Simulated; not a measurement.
# Si4Gd4Os2, r2SCAN: a self-consistent calculation at fixed positions

Program: an electronic-structure code (development build), plane waves with its own PAW datasets. The cell is a known structure type with other elements put in, at an estimated volume. It was generated, and needn't be a real material.

## Input

Lengths are in Å, energies in eV and positions fractional. Keys for the starting density, mixing and convergence are left out.

```yaml
crystal:
  lattice:
    - [0.0, 4.210805, 0.0]
    - [5.34242, -2.105402, 0.0]
    - [-0.384152, 2.105402, -8.90825]
  atoms:
    - { symbol: Si, position: [0.3495, 0.2641, 0.5651] }
    - { symbol: Si, position: [0.6505, 0.7359, 0.4349] }
    - { symbol: Gd, position: [0.18848, 0.27187, 0.89491] }
    - { symbol: Gd, position: [0.81152, 0.72813, 0.10509] }
    - { symbol: Gd, position: [0.99928, 0.67198, 0.67342] }
    - { symbol: Gd, position: [0.00072, 0.32802, 0.32658] }
    - { symbol: Os, position: [0.2726, 0.9222, 0.377] }
    - { symbol: Os, position: [0.7274, 0.0778, 0.623] }
    - { symbol: Si, position: [0.497, 0.8693, 0.8753] }
    - { symbol: Si, position: [0.503, 0.1307, 0.1247] }
kpoints:
  mp_grid: { grid: [5, 4, 2], shift: [0.0, 0.5, 0.5] }
magnetization:
  spin_polarized: false
scf:
  occupations: { method: fermi_dirac }
  lower_state_search: standard
hamiltonian:
  pseudopotentials: { kind: paw }
  xc: r2scan
basis:
  ecutwfc: 500
```

## Result

- Free energy: -62711.7765 eV per cell, -6271.1776 eV per atom (its zero depends on the PAW datasets)
- Energy extrapolated to zero smearing: -62711.4864 eV per cell
- Valence electrons: 120
- k-points at the start of the run: 20
- Spin: not polarised

Electrons near each atom are the smooth valence density's integral over a sphere (radii in Å: Si 1.40, Gd 1.40, Os 1.40). The spheres may overlap, only waves up to 11 Å⁻¹ are summed, and the values aren't ionic charges.

| Atom | Electrons |
|---|---|
| Si 1 | 3.85 |
| Si 2 | 3.85 |
| Gd 3 | 15.88 |
| Gd 4 | 15.88 |
| Gd 5 | 15.94 |
| Gd 6 | 15.94 |
| Os 7 | 15.07 |
| Os 8 | 15.07 |
| Si 9 | 3.47 |
| Si 10 | 3.47 |

Long-wave Fourier components of the smooth valence density, as its integral over the cell times exp(-iG·r), in electrons:

| h k l | d, Å | Re | Im |
|---|---|---|---|
| 0 0 1 | 8.908 | -12.0 | 0.00 |
| 0 1 0 | 5.338 | 8.99 | 0.00 |
| 0 1 -1 | 4.668 | -12.7 | 0.00 |
| 0 1 1 | 4.494 | -7.14 | 0.00 |
| 0 0 2 | 4.454 | -5.21 | 0.00 |
| 1 0 0 | 3.838 | 25.6 | 0.00 |
| 1 -1 1 | 3.838 | 25.6 | 0.00 |
| 1 0 1 | 3.813 | -2.68 | 0.00 |
| 1 -1 0 | 3.813 | -2.68 | 0.00 |
| 0 1 -2 | 3.495 | -19.4 | 0.00 |
| 0 1 2 | 3.349 | 30.4 | 0.00 |
| 1 0 -1 | 3.294 | -2.20 | 0.00 |
| 1 -1 2 | 3.294 | -2.18 | 0.00 |
| 1 0 2 | 3.246 | 26.4 | 0.00 |

This state isn't known to be the ground state.
